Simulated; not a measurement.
# EuF3Rb, LDA +U with spin-orbit coupling: a self-consistent calculation at fixed positions

Program: an electronic-structure code (development build), plane waves with its own PAW datasets. The cell is a known structure type with other elements put in, at an estimated volume. It was generated, and needn't be a real material.

## Input

Lengths are in Å, energies in eV and positions fractional. Keys for the starting density, mixing and convergence are left out.

```yaml
crystal:
  lattice:
    - [5.03824413, 0.0, 0.0]
    - [0.0, 5.03824413, 0.0]
    - [0.0, 0.0, 5.03824413]
  atoms:
    - { symbol: Eu, position: [0.0, 0.0, 0.0] }
    - { symbol: F, position: [0.5, 0.0, 0.0] }
    - { symbol: F, position: [0.0, 0.5, 0.0] }
    - { symbol: F, position: [0.0, 0.0, 0.5] }
    - { symbol: Rb, position: [0.5, 0.5, 0.5] }
kpoints:
  mp_grid: { grid: [4, 4, 4], shift: [0.0, 0.0, 0.0] }
magnetization:
  noncollinear: true
  spin_orbit: true
scf:
  occupations: { method: fermi_dirac }
hamiltonian:
  pseudopotentials: { kind: paw_fr }
  xc: lda
  hubbard:
    projectors: all-electron-ortho-atomic
    sites: [{ species: Eu, l: f, u_eff: 4.38 }]
basis:
  ecutwfc: 420
```

## Result

- Free energy: -14127.5576 eV per cell, -2825.5115 eV per atom (its zero depends on the PAW datasets)
- Energy extrapolated to zero smearing: -14127.4827 eV per cell
- Valence electrons: 47
- k-points at the start of the run: 36 (the crystal's symmetry wasn't imposed)
- Spin: spinor wavefunctions, with every site's spin moment under 0.01 μB

Electrons near each atom are the smooth valence density's integral over a sphere (radii in Å: Eu 1.40, F 0.96, Rb 1.40). The spheres may overlap, only waves up to 11 Å⁻¹ are summed, and the values aren't ionic charges.

| Atom | Electrons |
|---|---|
| Eu 1 | 14.58 |
| F 2 | 6.63 |
| F 3 | 6.63 |
| F 4 | 6.63 |
| Rb 5 | 7.41 |

Eigenvalues of the Hubbard occupation matrices (spin and orbital together):

- Eu 1 4f: 0.00 0.00 0.00 0.00 0.00 0.00 0.30 0.30 1.00 1.00 1.00 1.00 1.00 1.00

Long-wave Fourier components of the smooth valence density, as its integral over the cell times exp(-iG·r), in electrons:

| h k l | d, Å | Re | Im |
|---|---|---|---|
| 0 0 1 | 5.038 | 13.3 | 0.00 |
| 0 1 0 | 5.038 | 13.3 | 0.00 |
| 1 0 0 | 5.038 | 13.3 | 0.00 |
| 0 1 1 | 3.563 | 10.0 | 0.00 |
| 0 1 -1 | 3.563 | 10.0 | 0.00 |
| 1 0 1 | 3.563 | 10.0 | 0.00 |
| 1 0 -1 | 3.563 | 10.0 | 0.00 |
| 1 1 0 | 3.563 | 10.0 | 0.00 |
| 1 -1 0 | 3.563 | 10.0 | 0.00 |
| 1 1 1 | 2.909 | -10.8 | 0.00 |
| 1 1 -1 | 2.909 | -10.8 | 0.00 |
| 1 -1 1 | 2.909 | -10.8 | 0.00 |
| 1 -1 -1 | 2.909 | -10.8 | 0.00 |
| 0 0 2 | 2.519 | 26.2 | 0.00 |

A later search on this cell and these settings reached a lower state, so the state above isn't the ground state.
